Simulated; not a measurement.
# ErCl3, a composed functional: a self-consistent calculation at fixed positions

Program: an electronic-structure code (development build), plane waves with its own PAW datasets. The system is an isolated atom, molecule or cluster in a periodic box.

## Input

Lengths are in Å, energies in eV and positions fractional. Keys for the starting density, mixing and convergence are left out.

```yaml
crystal:
  lattice:
    - [14.224606, 0.0, 0.0]
    - [0.0, 15.863312, 0.0]
    - [0.0, 0.0, 14.082768]
  atoms:
    - { symbol: Er, position: [0.519501876, 0.490458979, 0.430890556] }
    - { symbol: Cl, position: [0.40261207, 0.361021568, 0.432369994] }
    - { symbol: Cl, position: [0.59738793, 0.500045546, 0.593332936] }
    - { symbol: Cl, position: [0.406131782, 0.638978432, 0.406667064] }
kpoints:
  mp_grid: { grid: [1, 1, 1], shift: [0.0, 0.0, 0.0] }
magnetization:
  spin_polarized: false
scf:
  occupations: { method: gaussian, width: 0.1682 }
  lower_state_search: "off"
hamiltonian:
  pseudopotentials: { kind: paw }
  xc: { exchange: rpbe, correlation: lda }
basis:
  ecutwfc: 420
```

## Result

- Free energy: -15487.9658 eV per cell, -3871.9915 eV per atom (its zero depends on the PAW datasets)
- Energy extrapolated to zero smearing: -15487.7783 eV per cell
- Valence electrons: 43
- k-points at the start of the run: 1
- Spin: not polarised

Electrons near each atom are the smooth valence density's integral over a sphere (radii in Å: Er 1.40, Cl 1.28). The spheres may overlap, only waves up to 11 Å⁻¹ are summed, and the values aren't ionic charges.

| Atom | Electrons |
|---|---|
| Er 1 | 19.79 |
| Cl 2 | 6.14 |
| Cl 3 | 6.17 |
| Cl 4 | 6.08 |

Long-wave Fourier components of the smooth valence density, as its integral over the cell times exp(-iG·r), in electrons:

| h k l | d, Å | Re | Im |
|---|---|---|---|
| 0 1 0 | 15.863 | -36.9 | -1.23 |
| 1 0 0 | 14.225 | -38.0 | -1.50 |
| 0 0 1 | 14.083 | -37.0 | -11.5 |
| 1 1 0 | 10.590 | 33.1 | -0.20 |
| 1 -1 0 | 10.590 | 33.0 | -2.47 |
| 0 1 1 | 10.531 | 32.1 | 10.4 |
| 0 1 -1 | 10.531 | 31.6 | -7.40 |
| 1 0 1 | 10.008 | 27.8 | 12.0 |
| 1 0 -1 | 10.008 | 37.7 | -9.50 |
| 1 1 1 | 8.464 | -25.1 | -9.26 |
| 1 1 -1 | 8.464 | -31.8 | 8.84 |
| 1 -1 1 | 8.464 | -25.2 | -5.74 |
| 1 -1 -1 | 8.464 | -32.4 | 10.7 |
| 0 2 0 | 7.932 | 23.8 | 2.34 |

This state isn't known to be the ground state.
